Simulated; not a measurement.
# Ni4S8, a composed functional +U: a self-consistent calculation at fixed positions

Program: an electronic-structure code (development build), plane waves with its own PAW datasets. The cell is a slab in vacuum. It was generated, and needn't be a real material.

## Input

Lengths are in Å, energies in eV and positions fractional. Keys for the starting density, mixing and convergence are left out.

```yaml
crystal:
  lattice:
    - [5.580297, 0.0, 0.0]
    - [0.331008, 5.794051, 0.0]
    - [0.0, 0.0, 16.596706]
  atoms:
    - { symbol: Ni, position: [0.973246, 0.009046, 0.150298], spin: 2.0 }
    - { symbol: Ni, position: [0.988002, 0.493094, 0.303027], spin: 2.0 }
    - { symbol: Ni, position: [0.463351, 0.027155, 0.304265], spin: 2.0 }
    - { symbol: Ni, position: [0.496518, 0.538815, 0.146509], spin: 2.0 }
    - { symbol: S, position: [0.376598, 0.435783, 0.267826] }
    - { symbol: S, position: [0.58621, 0.878826, 0.177082] }
    - { symbol: S, position: [0.080991, 0.617101, 0.112603] }
    - { symbol: S, position: [0.916707, 0.101895, 0.026305] }
    - { symbol: S, position: [0.605371, 0.601969, 0.027969] }
    - { symbol: S, position: [0.376081, 0.100118, 0.119039] }
    - { symbol: S, position: [0.912368, 0.407207, 0.181512] }
    - { symbol: S, position: [0.083433, 0.920761, 0.271909] }
kpoints:
  mp_grid: { grid: [3, 3, 1], shift: [0.0, 0.0, 0.0] }
magnetization:
  spin_polarized: true
scf:
  occupations: { method: fermi_dirac }
hamiltonian:
  pseudopotentials: { kind: paw }
  xc:
    exchange: { pbe: { weight: 1.0, kappa: 1.212, mu: 0.2577 } }
    correlation: pbe
  hubbard:
    projectors: all-electron-ortho-atomic
    sites: [{ species: Ni, l: d, u_eff: 5.45 }]
basis:
  ecutwfc: 420
```

## Result

- Free energy: -30723.3960 eV per cell, -2560.2830 eV per atom (its zero depends on the PAW datasets)
- Energy extrapolated to zero smearing: -30723.2798 eV per cell
- Valence electrons: 120
- k-points at the start of the run: 5
- Spin: collinear
- Total spin moment of the cell: about 0.4 μB

Electrons near each atom are the smooth valence density's integral over a sphere (radii in Å: Ni 1.38, S 1.32). The spheres may overlap, only waves up to 11 Å⁻¹ are summed, and the values aren't ionic charges. The spin moments are the program's own, from other spheres that don't overlap.

| Atom | Electrons | Spin moment, μB |
|---|---|---|
| Ni 1 | 18.06 | 0.97 |
| Ni 2 | 17.40 | -1.14 |
| Ni 3 | 17.22 | -1.18 |
| Ni 4 | 18.14 | 0.95 |
| S 5 | 5.38 | -0.11 |
| S 6 | 5.76 | -0.04 |
| S 7 | 5.53 | 0.02 |
| S 8 | 5.06 | 0.41 |
| S 9 | 5.12 | 0.34 |
| S 10 | 5.50 | 0.00 |
| S 11 | 5.74 | -0.01 |
| S 12 | 5.36 | -0.10 |

Long-wave Fourier components of the smooth valence density, as its integral over the cell times exp(-iG·r), in electrons:

| h k l | d, Å | Re | Im |
|---|---|---|---|
| 0 0 1 | 16.597 | 33.3 | -93.9 |
| 0 0 2 | 8.298 | -42.7 | -31.2 |
| 0 1 0 | 5.794 | -0.12 | 1.01 |
| 1 0 0 | 5.571 | 1.95 | -1.40 |
| 0 0 3 | 5.532 | -5.65 | 5.41 |
| 0 1 1 | 5.470 | 0.10 | 3.65 |
| 0 1 -1 | 5.470 | -0.40 | 3.51 |
| 1 0 1 | 5.282 | -4.26 | 4.43 |
| 1 0 -1 | 5.282 | 4.75 | 7.53 |
| 0 1 2 | 4.751 | 5.61 | 1.54 |
| 0 1 -2 | 4.751 | -5.73 | 1.50 |
| 1 0 2 | 4.625 | 3.90 | 7.62 |
| 1 0 -2 | 4.625 | -6.21 | 7.08 |
| 0 0 4 | 4.149 | -14.4 | -15.8 |

A later search on this cell and these settings reached a state 4.3 meV per atom lower, so the state above isn't the ground state.
